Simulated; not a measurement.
# La2F2O2, a composed functional: a self-consistent calculation at fixed positions

Program: an electronic-structure code (development build), plane waves with its own PAW datasets. The cell is disordered. It was generated, and needn't be a real material.

## Input

Lengths are in Å, energies in eV and positions fractional. Keys for the starting density, mixing and convergence are left out.

```yaml
crystal:
  lattice:
    - [4.796816, -0.016381, -0.208542]
    - [-0.363068, 4.589662, 0.764788]
    - [-0.734702, 0.31585, 4.637906]
  atoms:
    - { symbol: La, position: [0.449292, 0.367856, 0.330928] }
    - { symbol: La, position: [0.060268, 0.948173, 0.855545] }
    - { symbol: F, position: [0.905329, 0.170248, 0.256026] }
    - { symbol: F, position: [0.986457, 0.449739, 0.48669] }
    - { symbol: O, position: [0.551801, 0.815482, 0.585209] }
    - { symbol: O, position: [0.859003, 0.792738, 0.352142] }
kpoints:
  mp_grid: { grid: [4, 4, 4], shift: [0.5, 0.0, 0.5] }
magnetization:
  spin_polarized: false
scf:
  occupations: { method: fermi_dirac, width: 0.1003 }
  lower_state_search: "off"
hamiltonian:
  pseudopotentials: { kind: paw }
  xc: { exchange: r2scan, correlation: pbesol }
basis:
  ecutwfc: 500
```

## Result

- Free energy: -15310.1970 eV per cell, -2551.6995 eV per atom (its zero depends on the PAW datasets)
- Energy extrapolated to zero smearing: -15310.1268 eV per cell
- Valence electrons: 48
- k-points at the start of the run: 32
- Spin: not polarised

Electrons near each atom are the smooth valence density's integral over a sphere (radii in Å: La 1.40, F 0.96, O 0.95). The spheres may overlap, only waves up to 11 Å⁻¹ are summed, and the values aren't ionic charges.

| Atom | Electrons |
|---|---|
| La 1 | 8.16 |
| La 2 | 8.14 |
| F 3 | 6.79 |
| F 4 | 6.80 |
| O 5 | 5.56 |
| O 6 | 5.55 |

Long-wave Fourier components of the smooth valence density, as its integral over the cell times exp(-iG·r), in electrons:

| h k l | d, Å | Re | Im |
|---|---|---|---|
| 1 0 0 | 4.701 | 9.55 | 5.29 |
| 0 1 0 | 4.527 | 2.38 | -0.17 |
| 0 0 1 | 4.491 | -13.5 | -8.69 |
| 0 1 1 | 3.628 | -0.87 | 2.66 |
| 1 0 -1 | 3.594 | -4.12 | -2.32 |
| 1 -1 0 | 3.333 | 5.53 | 4.64 |
| 1 1 0 | 3.194 | 0.14 | -0.65 |
| 1 -1 -1 | 3.165 | 1.49 | -1.81 |
| 1 0 1 | 2.985 | 5.82 | -7.45 |
| 0 1 -1 | 2.878 | 13.0 | -4.92 |
| 1 1 1 | 2.648 | 13.9 | -1.07 |
| 1 1 -1 | 2.560 | 5.15 | 3.68 |
| 1 -1 1 | 2.361 | 4.98 | -6.37 |
| 2 0 0 | 2.350 | 12.2 | 6.14 |

This state isn't known to be the ground state.
